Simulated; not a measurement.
# HF, PBE: a self-consistent calculation at fixed positions

Program: an electronic-structure code (development build), plane waves with its own PAW datasets. The system is an isolated atom, molecule or cluster in a periodic box.

## Input

Lengths are in Å, energies in eV and positions fractional. Keys for the starting density, mixing and convergence are left out.

```yaml
crystal:
  lattice:
    - [10.989839, 0.0, 0.0]
    - [0.0, 10.989839, 0.0]
    - [0.0, 0.0, 10.989839]
  atoms:
    - { symbol: H, position: [0.5, 0.5, 0.467280459], spin: 1.0 }
    - { symbol: F, position: [0.5, 0.5, 0.532719541], spin: 1.0 }
kpoints:
  mp_grid: { grid: [1, 1, 1], shift: [0.0, 0.0, 0.0] }
magnetization:
  spin_polarized: true
scf:
  occupations: { method: gaussian, width: 0.0553 }
hamiltonian:
  pseudopotentials: { kind: paw }
  xc: pbe
basis:
  ecutwfc: 420
```

## Result

- Free energy: -822.0197 eV per cell, -411.0098 eV per atom (its zero depends on the PAW datasets)
- Energy extrapolated to zero smearing: -822.0197 eV per cell
- Valence electrons: 8
- k-points at the start of the run: 1
- Spin: collinear, with every site's spin moment under 0.01 μB

Electrons near each atom are the smooth valence density's integral over a sphere (radii in Å: H 0.66, F 0.96). The spheres may overlap, only waves up to 11 Å⁻¹ are summed, and the values aren't ionic charges.

| Atom | Electrons |
|---|---|
| H 1 | 2.20 |
| F 2 | 6.99 |

Long-wave Fourier components of the smooth valence density, as its integral over the cell times exp(-iG·r), in electrons:

| h k l | d, Å | Re | Im |
|---|---|---|---|
| 0 0 1 | 10.990 | -7.67 | 1.37 |
| 0 1 0 | 10.990 | -7.81 | 0.00 |
| 1 0 0 | 10.990 | -7.81 | 0.00 |
| 0 1 1 | 7.771 | 7.49 | -1.34 |
| 0 1 -1 | 7.771 | 7.49 | 1.34 |
| 1 0 1 | 7.771 | 7.49 | -1.34 |
| 1 0 -1 | 7.771 | 7.49 | 1.34 |
| 1 1 0 | 7.771 | 7.63 | 0.00 |
| 1 -1 0 | 7.771 | 7.63 | 0.00 |
| 1 1 1 | 6.345 | -7.31 | 1.30 |
| 1 1 -1 | 6.345 | -7.31 | -1.30 |
| 1 -1 1 | 6.345 | -7.31 | 1.30 |
| 1 -1 -1 | 6.345 | -7.31 | -1.30 |
| 0 0 2 | 5.495 | 6.74 | -2.51 |

This state isn't known to be the ground state.
